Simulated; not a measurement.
# RbHgF3, PBE: a self-consistent calculation at fixed positions

Program: an electronic-structure code (development build), plane waves with its own PAW datasets. The cell is strained, with displaced atoms. It was generated, and needn't be a real material.

## Input

Lengths are in Å, energies in eV and positions fractional. Keys for the starting density, mixing and convergence are left out.

```yaml
crystal:
  lattice:
    - [4.390179, -0.012482, 0.02861]
    - [-0.012482, 4.395522, 0.023856]
    - [0.02861, 0.023856, 4.352925]
  atoms:
    - { symbol: Rb, position: [0.98503, 0.015052, 0.978455] }
    - { symbol: Hg, position: [0.495165, 0.526645, 0.474113] }
    - { symbol: F, position: [0.991399, 0.528932, 0.483531] }
    - { symbol: F, position: [0.548269, 0.989284, 0.485299] }
    - { symbol: F, position: [0.525494, 0.469806, 0.970923] }
kpoints:
  mp_grid: { grid: [4, 4, 4], shift: [0.0, 0.0, 0.5] }
magnetization:
  spin_polarized: false
scf:
  occupations: { method: cold, width: 0.0108 }
  lower_state_search: "off"
hamiltonian:
  pseudopotentials: { kind: paw }
  xc: pbe
basis:
  ecutwfc: 420
```

## Result

- Free energy: -19506.7376 eV per cell, -3901.3475 eV per atom (its zero depends on the PAW datasets)
- Energy extrapolated to zero smearing: -19506.7376 eV per cell
- Valence electrons: 50
- k-points at the start of the run: 32
- Spin: not polarised

Electrons near each atom are the smooth valence density's integral over a sphere (radii in Å: Rb 1.40, Hg 1.40, F 0.96). The spheres may overlap, only waves up to 11 Å⁻¹ are summed, and the values aren't ionic charges.

| Atom | Electrons |
|---|---|
| Rb 1 | 7.46 |
| Hg 2 | 18.67 |
| F 3 | 6.70 |
| F 4 | 6.72 |
| F 5 | 6.70 |

Long-wave Fourier components of the smooth valence density, as the integral over the cell of the density times exp(-iG·r), in electrons:

| h k l | d, Å | Re | Im |
|---|---|---|---|
| 0 1 0 | 4.395 | -15.6 | 2.40 |
| 1 0 0 | 4.390 | -15.7 | 3.34 |
| 0 0 1 | 4.353 | -15.9 | -1.81 |
| 1 -1 0 | 3.115 | 11.5 | 2.14 |
| 1 0 1 | 3.111 | 11.2 | 1.29 |
| 0 1 1 | 3.110 | 12.0 | -3.25 |
| 1 1 0 | 3.097 | 11.6 | 0.48 |
| 0 1 -1 | 3.076 | 10.4 | -6.58 |
| 1 0 -1 | 3.071 | 11.2 | -1.85 |
| 1 1 1 | 2.544 | 7.19 | 0.34 |
| 1 -1 1 | 2.535 | 7.35 | -3.31 |
| 1 -1 -1 | 2.531 | 6.11 | -4.28 |
| 1 1 -1 | 2.503 | 7.27 | -0.78 |
| 0 2 0 | 2.198 | 23.4 | -2.78 |

This state isn't known to be the ground state.
